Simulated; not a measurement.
# As2Cu4, PBE: a self-consistent calculation at fixed positions

Program: an electronic-structure code (development build), plane waves with its own PAW datasets. The cell is disordered. It was generated, and needn't be a real material.

## Input

Lengths are in Å, energies in eV and positions fractional. Keys for the starting density, mixing and convergence are left out.

```yaml
crystal:
  lattice:
    - [3.990265, -0.070366, 0.008924]
    - [-0.344505, 4.529695, 1.025308]
    - [-0.436613, 0.553836, 5.005902]
  atoms:
    - { symbol: As, position: [0.923958, 0.605581, 0.993014] }
    - { symbol: As, position: [0.708803, 0.105487, 0.023815] }
    - { symbol: Cu, position: [0.438732, 0.406653, 0.291861] }
    - { symbol: Cu, position: [0.388457, 0.529519, 0.744658] }
    - { symbol: Cu, position: [0.887143, 0.074703, 0.587695] }
    - { symbol: Cu, position: [0.211896, 0.892418, 0.279045] }
kpoints:
  mp_grid: { grid: [5, 4, 4], shift: [0.0, 0.0, 0.5] }
magnetization:
  spin_polarized: false
scf:
  occupations: { method: fermi_dirac }
  lower_state_search: "off"
hamiltonian:
  pseudopotentials: { kind: paw }
  xc: pbe
basis:
  ecutwfc: 420
```

## Result

- Free energy: -36210.7870 eV per cell, -6035.1312 eV per atom (its zero depends on the PAW datasets)
- Energy extrapolated to zero smearing: -36210.7519 eV per cell
- Valence electrons: 106
- k-points at the start of the run: 40
- Spin: not polarised

Electrons near each atom are the smooth valence density's integral over a sphere (radii in Å: As 1.40, Cu 1.40). The spheres may overlap, only waves up to 11 Å⁻¹ are summed, and the values aren't ionic charges.

| Atom | Electrons |
|---|---|
| As 1 | 14.46 |
| As 2 | 14.40 |
| Cu 3 | 18.75 |
| Cu 4 | 18.67 |
| Cu 5 | 18.50 |
| Cu 6 | 18.85 |

Long-wave Fourier components of the smooth valence density, as its integral over the cell times exp(-iG·r), in electrons:

| h k l | d, Å | Re | Im |
|---|---|---|---|
| 0 0 1 | 4.762 | 2.40 | -8.50 |
| 0 1 0 | 4.385 | -2.37 | -3.21 |
| 1 0 0 | 3.967 | -3.86 | -5.02 |
| 0 1 1 | 3.925 | -9.78 | -2.80 |
| 1 0 -1 | 3.142 | 14.1 | 5.58 |
| 1 -1 0 | 3.044 | 10.7 | 5.56 |
| 1 0 1 | 2.962 | -13.2 | 15.3 |
| 1 -1 -1 | 2.955 | 13.0 | -17.0 |
| 1 1 0 | 2.850 | 39.7 | 24.1 |
| 0 1 -1 | 2.803 | -10.0 | 14.0 |
| 1 1 1 | 2.650 | -25.7 | 5.42 |
| 0 1 2 | 2.454 | 11.2 | -20.3 |
| 0 0 2 | 2.381 | -13.7 | -3.07 |
| 1 -1 1 | 2.297 | -44.7 | -5.42 |

This state isn't known to be the ground state.
